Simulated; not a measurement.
# Ho2Ga6, PBE: a self-consistent calculation at fixed positions

Program: an electronic-structure code (development build), plane waves with its own PAW datasets. The cell matches entry 1523404 of the Crystallography Open Database, at 0.995 times its volume per atom.

## Input

Lengths are in Å, energies in eV and positions fractional. Keys for the starting density, mixing and convergence are left out.

```yaml
crystal:
  lattice:
    - [4.22738455, 0.0, 0.0]
    - [0.0, 8.4547691, 0.0]
    - [0.0, 0.0, 4.22738455]
  atoms:
    - { symbol: Ho, position: [0.0, 0.0, 0.0], spin: 4.0 }
    - { symbol: Ho, position: [0.0, 0.5, 0.0], spin: -4.0 }
    - { symbol: Ga, position: [0.0, 0.25, 0.5] }
    - { symbol: Ga, position: [0.0, 0.75, 0.5] }
    - { symbol: Ga, position: [0.5, 0.0, 0.5] }
    - { symbol: Ga, position: [0.5, 0.5, 0.5] }
    - { symbol: Ga, position: [0.5, 0.25, 0.0] }
    - { symbol: Ga, position: [0.5, 0.75, 0.0] }
kpoints:
  mp_grid: { grid: [4, 2, 4], shift: [0.0, 0.5, 0.0] }
magnetization:
  spin_polarized: true
scf:
  occupations: { method: cold, width: 0.0914 }
hamiltonian:
  pseudopotentials: { kind: paw }
  xc: pbe
basis:
  ecutwfc: 420
```

## Result

- Free energy: -45340.6490 eV per cell, -5667.5811 eV per atom (its zero depends on the PAW datasets)
- Energy extrapolated to zero smearing: -45340.6463 eV per cell
- Valence electrons: 120
- k-points at the start of the run: 16 (the crystal's symmetry wasn't imposed)
- Spin: collinear
- Total spin moment of the cell: about 0.0 μB

Electrons near each atom are the smooth valence density's integral over a sphere (radii in Å: Ho 1.40, Ga 1.40). The spheres may overlap, only waves up to 11 Å⁻¹ are summed, and the values aren't ionic charges. The spin moments are the program's own, from other spheres that don't overlap.

| Atom | Electrons | Spin moment, μB |
|---|---|---|
| Ho 1 | 18.94 | 3.58 |
| Ho 2 | 18.94 | -3.58 |
| Ga 3 | 11.96 | 0.00 |
| Ga 4 | 11.96 | 0.00 |
| Ga 5 | 11.96 | -0.01 |
| Ga 6 | 11.96 | 0.01 |
| Ga 7 | 11.96 | 0.00 |
| Ga 8 | 11.96 | 0.00 |

Long-wave Fourier components of the smooth valence density, as its integral over the cell times exp(-iG·r), in electrons:

| h k l | d, Å | Re | Im |
|---|---|---|---|
| 0 0 1 | 4.227 | 11.6 | 0.00 |
| 0 2 0 | 4.227 | 11.6 | 0.00 |
| 1 0 0 | 4.227 | 11.6 | 0.00 |
| 0 2 1 | 2.989 | 8.73 | 0.00 |
| 0 2 -1 | 2.989 | 8.72 | 0.00 |
| 1 0 1 | 2.989 | 8.74 | 0.00 |
| 1 0 -1 | 2.989 | 8.74 | 0.00 |
| 1 2 0 | 2.989 | 8.72 | 0.00 |
| 1 -2 0 | 2.989 | 8.72 | 0.00 |
| 1 2 1 | 2.441 | 70.8 | 0.00 |
| 1 2 -1 | 2.441 | 70.8 | 0.00 |
| 1 -2 1 | 2.441 | 70.8 | 0.00 |
| 1 -2 -1 | 2.441 | 70.8 | 0.00 |
| 0 0 2 | 2.114 | 63.1 | 0.00 |

This state isn't known to be the ground state. An open f shell has many self-consistent states, and a run often ends in a higher one.
